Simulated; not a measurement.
# Dy2Rh2, PBE +U: a self-consistent calculation at fixed positions

Program: an electronic-structure code (development build), plane waves with its own PAW datasets. The cell matches entry 1524191 of the Crystallography Open Database, at 0.973 times its volume per atom.

## Input

Lengths are in Å, energies in eV and positions fractional. Keys for the starting density, mixing and convergence are left out.

```yaml
crystal:
  lattice:
    - [3.36305128, 3.36305128, 0.0]
    - [0.0, 3.36305128, 3.36305128]
    - [3.36305128, 0.0, 3.36305128]
  atoms:
    - { symbol: Dy, position: [0.0, 0.0, 0.0], spin: 5.0 }
    - { symbol: Dy, position: [0.5, 0.5, 0.5], spin: 5.0 }
    - { symbol: Rh, position: [0.25, 0.25, 0.25], spin: 1.0 }
    - { symbol: Rh, position: [0.75, 0.75, 0.75], spin: 1.0 }
kpoints:
  mp_grid: { grid: [5, 5, 5], shift: [0.0, 0.0, 0.0] }
magnetization:
  spin_polarized: true
scf:
  occupations: { method: fermi_dirac }
hamiltonian:
  pseudopotentials: { kind: paw }
  xc: pbe
  hubbard:
    projectors: all-electron-ortho-atomic
    sites:
      - { species: Dy, l: f, u_eff: 3.22 }
      - { species: Rh, l: d, u_eff: 1.45 }
basis:
  ecutwfc: 420
```

## Result

- Free energy: -34016.6768 eV per cell, -8504.1692 eV per atom (its zero depends on the PAW datasets)
- Energy extrapolated to zero smearing: -34016.6288 eV per cell
- Valence electrons: 74
- k-points at the start of the run: 63 (the crystal's symmetry wasn't imposed)
- Spin: collinear
- Total spin moment of the cell: about 10.1 μB

Electrons near each atom are the smooth valence density's integral over a sphere (radii in Å: Dy 1.40, Rh 1.40). The spheres may overlap, only waves up to 11 Å⁻¹ are summed, and the values aren't ionic charges. The spin moments are the program's own, from other spheres that don't overlap.

| Atom | Electrons | Spin moment, μB |
|---|---|---|
| Dy 1 | 17.92 | 4.99 |
| Dy 2 | 17.92 | 4.99 |
| Rh 3 | 16.36 | -0.02 |
| Rh 4 | 16.36 | -0.02 |

Long-wave Fourier components of the smooth valence density, as its integral over the cell times exp(-iG·r), in electrons:

| h k l | d, Å | Re | Im |
|---|---|---|---|
| 1 0 1 | 3.363 | 3.49 | 0.00 |
| 1 1 0 | 3.363 | 3.49 | 0.00 |
| 0 1 1 | 3.363 | 3.49 | 0.00 |
| 0 1 -1 | 2.378 | 37.5 | 0.00 |
| 1 0 -1 | 2.378 | 37.5 | 0.00 |
| 1 2 1 | 2.378 | 37.5 | 0.00 |
| 1 -1 0 | 2.378 | 37.5 | 0.00 |
| 2 1 1 | 2.378 | 37.5 | 0.00 |
| 1 1 2 | 2.378 | 37.5 | 0.00 |
| 1 2 0 | 2.028 | -0.03 | 0.00 |
| 1 -1 1 | 2.028 | 0.03 | 0.00 |
| 2 1 0 | 2.028 | -0.03 | 0.00 |
| 1 0 2 | 2.028 | 0.03 | 0.00 |
| 1 1 -1 | 2.028 | -0.03 | 0.00 |

This state isn't known to be the ground state. An open f shell has many self-consistent states, and a run often ends in a higher one.
